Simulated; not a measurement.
# Ga2O2S2, a composed functional: a self-consistent calculation at fixed positions

Program: an electronic-structure code (development build), plane waves with its own PAW datasets. The cell is a known structure type with other elements put in, then strained and with its atoms displaced. It was generated, and needn't be a real material.

## Input

Lengths are in Å, energies in eV and positions fractional. Keys for the starting density, mixing and convergence are left out.

```yaml
crystal:
  lattice:
    - [3.592656, -0.050753, 0.012618]
    - [-0.050753, 3.563886, -0.0167]
    - [0.021478, -0.028427, 6.192511]
  atoms:
    - { symbol: Ga, position: [0.01533, 0.488169, 0.184575] }
    - { symbol: Ga, position: [0.527835, 0.999594, 0.797202] }
    - { symbol: O, position: [0.95737, 0.021906, 0.016938] }
    - { symbol: O, position: [0.502774, 0.5292, 0.982617] }
    - { symbol: S, position: [0.013643, 0.502972, 0.633343] }
    - { symbol: S, position: [0.512382, 0.988573, 0.35775] }
kpoints:
  mp_grid: { grid: [5, 5, 3], shift: [0.5, 0.5, 0.0] }
magnetization:
  spin_polarized: false
scf:
  occupations: { method: fermi_dirac }
  lower_state_search: "off"
hamiltonian:
  pseudopotentials: { kind: paw }
  xc: { exchange: rpbe, correlation: lyp }
basis:
  ecutwfc: 420
```

## Result

- Free energy: -10526.4182 eV per cell, -1754.4030 eV per atom (its zero depends on the PAW datasets)
- Energy extrapolated to zero smearing: -10526.3299 eV per cell
- Valence electrons: 50
- k-points at the start of the run: 38
- Spin: not polarised

Electrons near each atom are the smooth valence density's integral over a sphere (radii in Å: Ga 1.40, O 0.95, S 1.32). The spheres may overlap, only waves up to 11 Å⁻¹ are summed, and the values aren't ionic charges.

| Atom | Electrons |
|---|---|
| Ga 1 | 12.01 |
| Ga 2 | 11.95 |
| O 3 | 5.65 |
| O 4 | 5.63 |
| S 5 | 5.14 |
| S 6 | 5.12 |

Long-wave Fourier components of the smooth valence density, as its integral over the cell times exp(-iG·r), in electrons:

| h k l | d, Å | Re | Im |
|---|---|---|---|
| 0 0 1 | 6.192 | 12.8 | 0.30 |
| 1 0 0 | 3.591 | -0.08 | 2.11 |
| 0 1 0 | 3.563 | 0.04 | -0.18 |
| 1 0 1 | 3.116 | -1.16 | -12.4 |
| 0 1 -1 | 3.100 | -0.13 | -12.2 |
| 1 0 -1 | 3.098 | 2.61 | 15.1 |
| 0 0 2 | 3.096 | -5.71 | -1.61 |
| 0 1 1 | 3.076 | -1.49 | 11.7 |
| 1 -1 0 | 2.566 | -12.3 | 5.51 |
| 1 1 0 | 2.494 | -11.8 | 1.49 |
| 1 -1 1 | 2.380 | 3.76 | 2.57 |
| 1 -1 -1 | 2.361 | 3.55 | 3.00 |
| 1 0 2 | 2.353 | -0.24 | -14.1 |
| 0 1 -2 | 2.348 | -0.53 | -10.9 |

This state isn't known to be the ground state.
